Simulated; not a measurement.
# Rb4PGa3H8, r2SCAN: a self-consistent calculation at fixed positions

Program: an electronic-structure code (development build), plane waves with its own PAW datasets. The cell is a crystal's, with a point defect. It was generated, and needn't be a real material.

## Input

Lengths are in Å, energies in eV and positions fractional. Keys for the starting density, mixing and convergence are left out.

```yaml
crystal:
  lattice:
    - [7.478655, -0.001553, -0.09829]
    - [-0.000934, 4.521287, -0.000352]
    - [-0.12589, -0.00075, 9.710849]
  atoms:
    - { symbol: Rb, position: [0.372161, 0.243704, 0.164434] }
    - { symbol: Rb, position: [0.124352, 0.772575, 0.680782] }
    - { symbol: Rb, position: [0.874022, 0.248987, 0.325915] }
    - { symbol: Rb, position: [0.621081, 0.763221, 0.830879] }
    - { symbol: P, position: [0.440827, 0.255354, 0.535122] }
    - { symbol: Ga, position: [0.053049, 0.740326, 0.040094] }
    - { symbol: Ga, position: [0.945676, 0.268709, 0.961865] }
    - { symbol: Ga, position: [0.555779, 0.772424, 0.459019] }
    - { symbol: H, position: [0.201766, 0.258836, 0.478019] }
    - { symbol: H, position: [0.27172, 0.740504, 0.982884] }
    - { symbol: H, position: [0.706173, 0.270107, 0.012873] }
    - { symbol: H, position: [0.759414, 0.720739, 0.512554] }
    - { symbol: H, position: [0.112901, 0.735002, 0.197662] }
    - { symbol: H, position: [0.407252, 0.24349, 0.696107] }
    - { symbol: H, position: [0.605795, 0.730298, 0.288734] }
    - { symbol: H, position: [0.894527, 0.253784, 0.799185] }
kpoints:
  mp_grid: { grid: [3, 4, 2], shift: [0.5, 0.0, 0.5] }
magnetization:
  spin_polarized: false
scf:
  occupations: { method: fermi_dirac, width: 0.1214 }
  lower_state_search: "off"
hamiltonian:
  pseudopotentials: { kind: paw }
  xc: r2scan
basis:
  ecutwfc: 500
```

## Result

- Free energy: -25371.2519 eV per cell, -1585.7032 eV per atom (its zero depends on the PAW datasets)
- Energy extrapolated to zero smearing: -25371.1285 eV per cell
- Valence electrons: 88
- k-points at the start of the run: 12
- Spin: not polarised

Electrons near each atom are the smooth valence density's integral over a sphere (radii in Å: Rb 1.40, P 1.39, Ga 1.40, H 0.66). The spheres may overlap, only waves up to 11 Å⁻¹ are summed, and the values aren't ionic charges.

| Atom | Electrons |
|---|---|
| Rb 1 | 7.46 |
| Rb 2 | 7.46 |
| Rb 3 | 7.46 |
| Rb 4 | 7.46 |
| P 5 | 4.49 |
| Ga 6 | 12.33 |
| Ga 7 | 12.24 |
| Ga 8 | 12.20 |
| H 9 | 0.59 |
| H 10 | 0.65 |
| H 11 | 0.63 |
| H 12 | 0.68 |
| H 13 | 0.69 |
| H 14 | 0.64 |
| H 15 | 0.64 |
| H 16 | 0.68 |

Long-wave Fourier components of the smooth valence density, as its integral over the cell times exp(-iG·r), in electrons:

| h k l | d, Å | Re | Im |
|---|---|---|---|
| 0 0 1 | 9.708 | 8.78 | -2.14 |
| 1 0 0 | 7.477 | 7.54 | 2.62 |
| 1 0 -1 | 6.000 | 26.8 | -4.63 |
| 1 0 1 | 5.850 | 25.8 | -1.17 |
| 0 0 2 | 4.854 | 19.1 | 3.87 |
| 0 1 0 | 4.521 | 0.55 | 7.48 |
| 1 0 -2 | 4.121 | 24.9 | 5.86 |
| 0 1 -1 | 4.099 | 5.58 | -7.57 |
| 0 1 1 | 4.098 | -11.8 | -6.40 |
| 1 0 2 | 4.024 | -13.3 | -1.21 |
| 1 -1 0 | 3.870 | -5.50 | 7.01 |
| 1 1 0 | 3.868 | -0.28 | -7.51 |
| 2 0 0 | 3.738 | 23.2 | -5.48 |
| 1 -1 -1 | 3.611 | -7.24 | -7.10 |

This state isn't known to be the ground state.
